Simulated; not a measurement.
# Ba4O4Se4Sn2, r2SCAN: a self-consistent calculation at fixed positions

Program: an electronic-structure code (development build), plane waves with its own PAW datasets. The cell is a known structure type with other elements put in, at an estimated volume. It was generated, and needn't be a real material.

## Input

Lengths are in Å, energies in eV and positions fractional. Keys for the starting density, mixing and convergence are left out.

```yaml
crystal:
  lattice:
    - [6.866466, 0.0, 0.0]
    - [0.0, 6.744259, 0.0]
    - [-2.753611, 0.0, 8.261771]
  atoms:
    - { symbol: Ba, position: [0.24439, 0.25, 0.06045] }
    - { symbol: Ba, position: [0.75561, 0.75, 0.93955] }
    - { symbol: O, position: [0.62101, 0.25, 0.41838] }
    - { symbol: O, position: [0.37899, 0.75, 0.58162] }
    - { symbol: Se, position: [0.00214, 0.49511, 0.23956] }
    - { symbol: Se, position: [0.99786, 0.99511, 0.76044] }
    - { symbol: Se, position: [0.99786, 0.50489, 0.76044] }
    - { symbol: Se, position: [0.00214, 0.00489, 0.23956] }
    - { symbol: Sn, position: [0.7862, 0.25, 0.70409] }
    - { symbol: Sn, position: [0.2138, 0.75, 0.29591] }
    - { symbol: Ba, position: [0.21461, 0.25, 0.55179] }
    - { symbol: Ba, position: [0.78539, 0.75, 0.44821] }
    - { symbol: O, position: [0.59793, 0.25, 0.88679] }
    - { symbol: O, position: [0.40207, 0.75, 0.11321] }
kpoints:
  mp_grid: { grid: [3, 3, 2], shift: [0.5, 0.5, 0.0] }
magnetization:
  spin_polarized: false
scf:
  occupations: { method: fermi_dirac }
  lower_state_search: "off"
hamiltonian:
  pseudopotentials: { kind: paw }
  xc: r2scan
basis:
  ecutwfc: 500
```

## Result

- Free energy: -60127.9166 eV per cell, -4294.8512 eV per atom (its zero depends on the PAW datasets)
- Energy extrapolated to zero smearing: -60127.9165 eV per cell
- Valence electrons: 156
- k-points at the start of the run: 8
- Spin: not polarised

Electrons near each atom are the smooth valence density's integral over a sphere (radii in Å: Ba 1.40, O 0.95, Se 1.40, Sn 1.40). The spheres may overlap, only waves up to 11 Å⁻¹ are summed, and the values aren't ionic charges.

| Atom | Electrons |
|---|---|
| Ba 1 | 7.35 |
| Ba 2 | 7.35 |
| O 3 | 5.41 |
| O 4 | 5.41 |
| Se 5 | 15.45 |
| Se 6 | 15.45 |
| Se 7 | 15.45 |
| Se 8 | 15.45 |
| Sn 9 | 12.64 |
| Sn 10 | 12.64 |
| Ba 11 | 7.35 |
| Ba 12 | 7.35 |
| O 13 | 5.43 |
| O 14 | 5.43 |

Long-wave Fourier components of the smooth valence density, as its integral over the cell times exp(-iG·r), in electrons:

| h k l | d, Å | Re | Im |
|---|---|---|---|
| 0 0 1 | 8.262 | -4.93 | 0.00 |
| 1 0 0 | 6.514 | 49.9 | 0.00 |
| 1 0 -1 | 6.147 | 24.1 | 0.00 |
| 0 1 1 | 5.224 | 21.0 | 0.00 |
| 0 1 -1 | 5.224 | -21.0 | 0.00 |
| 1 1 0 | 4.685 | 11.1 | 0.00 |
| 1 -1 0 | 4.685 | -11.1 | 0.00 |
| 1 1 -1 | 4.543 | -9.33 | 0.00 |
| 1 -1 -1 | 4.543 | 9.33 | 0.00 |
| 1 0 1 | 4.474 | -21.0 | 0.00 |
| 0 0 2 | 4.131 | -44.9 | 0.00 |
| 1 0 -2 | 4.129 | -42.9 | 0.00 |
| 1 1 1 | 3.728 | -5.58 | 0.00 |
| 1 -1 1 | 3.728 | 5.58 | 0.00 |

This state isn't known to be the ground state.
